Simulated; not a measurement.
# BaGd2FeSe5, PBE: a self-consistent calculation at fixed positions

Program: an electronic-structure code (development build), plane waves with its own PAW datasets. The cell is a known structure type with other elements put in, at an estimated volume. It was generated, and needn't be a real material.

## Input

Lengths are in Å, energies in eV and positions fractional. Keys for the starting density, mixing and convergence are left out.

```yaml
crystal:
  lattice:
    - [0.0, 6.84344777, 0.0]
    - [4.39149178, 0.0, 0.0]
    - [2.19574589, 3.42172339, -6.78374268]
  atoms:
    - { symbol: Ba, position: [0.0, 0.0, 0.0], spin: 0.0 }
    - { symbol: Gd, position: [0.7033, 0.2033, 0.5934], spin: 7.0 }
    - { symbol: Gd, position: [0.2967, 0.7967, 0.4066], spin: -7.0 }
    - { symbol: Fe, position: [0.5, 0.5, 0.0], spin: 4.0 }
    - { symbol: Se, position: [0.5, 0.0, 0.0], spin: 0.0 }
    - { symbol: Se, position: [0.11, 0.353, 0.294], spin: 0.0 }
    - { symbol: Se, position: [0.596, 0.353, 0.294], spin: 0.0 }
    - { symbol: Se, position: [0.89, 0.647, 0.706], spin: 0.0 }
    - { symbol: Se, position: [0.404, 0.647, 0.706], spin: 0.0 }
kpoints:
  mp_grid: { grid: [3, 4, 3], shift: [0.0, 0.0, 0.5] }
magnetization:
  spin_polarized: true
scf:
  occupations: { method: gaussian, width: 0.0103 }
hamiltonian:
  pseudopotentials: { kind: paw }
  xc: pbe
basis:
  ecutwfc: 420
```

## Result

- Free energy: -56451.7100 eV per cell, -6272.4122 eV per atom (its zero depends on the PAW datasets)
- Energy extrapolated to zero smearing: -56451.7099 eV per cell
- Valence electrons: 142
- k-points at the start of the run: 19 (the crystal's symmetry wasn't imposed)
- Spin: collinear
- Total spin moment of the cell: about 2.5 μB

Electrons near each atom are the smooth valence density's integral over a sphere (radii in Å: Ba 1.40, Gd 1.40, Fe 1.40, Se 1.40). The spheres may overlap, only waves up to 11 Å⁻¹ are summed, and the values aren't ionic charges. The spin moments are the program's own, from other spheres that don't overlap.

| Atom | Electrons | Spin moment, μB |
|---|---|---|
| Ba 1 | 7.33 | 0.01 |
| Gd 2 | 15.88 | 6.85 |
| Gd 3 | 15.88 | -6.82 |
| Fe 4 | 15.98 | 2.17 |
| Se 5 | 15.55 | 0.05 |
| Se 6 | 15.23 | 0.02 |
| Se 7 | 15.23 | 0.02 |
| Se 8 | 15.24 | 0.02 |
| Se 9 | 15.24 | 0.02 |

Long-wave Fourier components of the smooth valence density, as its integral over the cell times exp(-iG·r), in electrons:

| h k l | d, Å | Re | Im |
|---|---|---|---|
| 0 0 1 | 6.784 | -5.05 | 0.00 |
| 1 0 0 | 6.110 | -32.1 | 0.00 |
| 1 0 1 | 6.110 | -32.1 | 0.00 |
| 0 1 0 | 4.178 | -18.6 | 0.00 |
| 0 1 1 | 4.178 | -18.6 | 0.00 |
| 1 0 -1 | 3.773 | 0.75 | 0.00 |
| 1 0 2 | 3.773 | 0.75 | 0.00 |
| 1 1 1 | 3.696 | -17.3 | 0.00 |
| 1 -1 0 | 3.696 | -17.3 | 0.00 |
| 2 0 1 | 3.422 | 4.07 | 0.00 |
| 0 0 2 | 3.392 | -3.15 | 0.00 |
| 1 1 0 | 3.245 | 22.3 | 0.00 |
| 1 -1 -1 | 3.245 | 22.3 | 0.00 |
| 1 1 2 | 3.245 | 22.3 | 0.00 |

This state isn't known to be the ground state.
